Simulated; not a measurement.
# O12Mo2Sr4Ni2, PBE +U: a self-consistent calculation at fixed positions

Program: an electronic-structure code (development build), plane waves with its own PAW datasets. The cell is a known structure type with other elements put in, at an estimated volume. It was generated, and needn't be a real material.

## Input

Lengths are in Å, energies in eV and positions fractional. Keys for the starting density, mixing and convergence are left out.

```yaml
crystal:
  lattice:
    - [5.60998777, 5.60998777, 0.0]
    - [-5.60998777, 5.60998777, 0.0]
    - [2.80499388, 2.80499388, -3.99420496]
  atoms:
    - { symbol: O, position: [0.258, 0.969, 0.0] }
    - { symbol: O, position: [0.758, 0.469, 0.0] }
    - { symbol: O, position: [0.031, 0.258, 0.0] }
    - { symbol: O, position: [0.531, 0.758, 0.0] }
    - { symbol: O, position: [0.242, 0.531, 0.0] }
    - { symbol: O, position: [0.742, 0.031, 0.0] }
    - { symbol: O, position: [0.469, 0.242, 0.0] }
    - { symbol: O, position: [0.969, 0.742, 0.0] }
    - { symbol: O, position: [0.255, 0.0, 0.49] }
    - { symbol: O, position: [0.755, 0.5, 0.49] }
    - { symbol: O, position: [0.245, 0.5, 0.51] }
    - { symbol: O, position: [0.745, 0.0, 0.51] }
    - { symbol: Mo, position: [0.0, 0.5, 0.0], spin: 2.0 }
    - { symbol: Mo, position: [0.5, 0.0, 0.0], spin: -2.0 }
    - { symbol: Sr, position: [0.0, 0.75, 0.5] }
    - { symbol: Sr, position: [0.5, 0.25, 0.5] }
    - { symbol: Sr, position: [0.0, 0.25, 0.5] }
    - { symbol: Sr, position: [0.5, 0.75, 0.5] }
    - { symbol: Ni, position: [0.0, 0.0, 0.0], spin: 2.0 }
    - { symbol: Ni, position: [0.5, 0.5, 0.0], spin: -2.0 }
kpoints:
  mp_grid: { grid: [3, 3, 5], shift: [0.0, 0.5, 0.5] }
magnetization:
  spin_polarized: true
scf:
  occupations: { method: fermi_dirac }
hamiltonian:
  pseudopotentials: { kind: paw }
  xc: pbe
  hubbard:
    projectors: all-electron-ortho-atomic
    sites:
      - { species: Mo, l: d, u_eff: 2.09 }
      - { species: Ni, l: d, u_eff: 5.56 }
basis:
  ecutwfc: 420
```

## Result

- Free energy: -42584.8734 eV per cell, -2129.2437 eV per atom (its zero depends on the PAW datasets)
- Energy extrapolated to zero smearing: -42584.8734 eV per cell
- Valence electrons: 176
- k-points at the start of the run: 23
- Spin: collinear
- Total spin moment of the cell: about 0.0 μB

Electrons near each atom are the smooth valence density's integral over a sphere (radii in Å: O 0.95, Mo 1.40, Sr 1.40, Ni 1.38). The spheres may overlap, only waves up to 11 Å⁻¹ are summed, and the values aren't ionic charges. The spin moments are the program's own, from other spheres that don't overlap.

| Atom | Electrons | Spin moment, μB |
|---|---|---|
| O 1 | 5.72 | 0.03 |
| O 2 | 5.72 | -0.03 |
| O 3 | 5.72 | 0.03 |
| O 4 | 5.72 | -0.03 |
| O 5 | 5.72 | -0.03 |
| O 6 | 5.72 | 0.03 |
| O 7 | 5.72 | -0.03 |
| O 8 | 5.72 | 0.03 |
| O 9 | 5.71 | 0.03 |
| O 10 | 5.71 | -0.03 |
| O 11 | 5.71 | -0.03 |
| O 12 | 5.71 | 0.03 |
| Mo 13 | 13.54 | -0.01 |
| Mo 14 | 13.54 | 0.01 |
| Sr 15 | 8.03 | 0.00 |
| Sr 16 | 8.03 | 0.00 |
| Sr 17 | 8.03 | 0.00 |
| Sr 18 | 8.03 | 0.00 |
| Ni 19 | 17.63 | 1.70 |
| Ni 20 | 17.63 | -1.70 |

Long-wave Fourier components of the smooth valence density, as its integral over the cell times exp(-iG·r), in electrons:

| h k l | d, Å | Re | Im |
|---|---|---|---|
| 1 1 0 | 4.591 | 7.78 | 0.00 |
| 1 -1 0 | 4.591 | 7.78 | 0.00 |
| 1 -1 1 | 4.591 | 7.78 | 0.00 |
| 1 1 1 | 4.591 | 7.78 | 0.00 |
| 0 0 1 | 3.994 | 45.0 | 0.00 |
| 2 0 1 | 3.967 | 43.4 | 0.00 |
| 0 2 0 | 3.967 | 43.4 | 0.00 |
| 0 2 1 | 2.815 | 38.6 | 0.00 |
| 0 2 -1 | 2.815 | 38.6 | 0.00 |
| 2 0 0 | 2.815 | 38.6 | 0.00 |
| 2 0 2 | 2.815 | 38.6 | 0.00 |
| 2 -2 1 | 2.805 | 42.5 | 0.00 |
| 2 2 1 | 2.805 | 42.5 | 0.00 |
| 1 1 -1 | 2.406 | 12.3 | 0.00 |

This state isn't known to be the ground state.
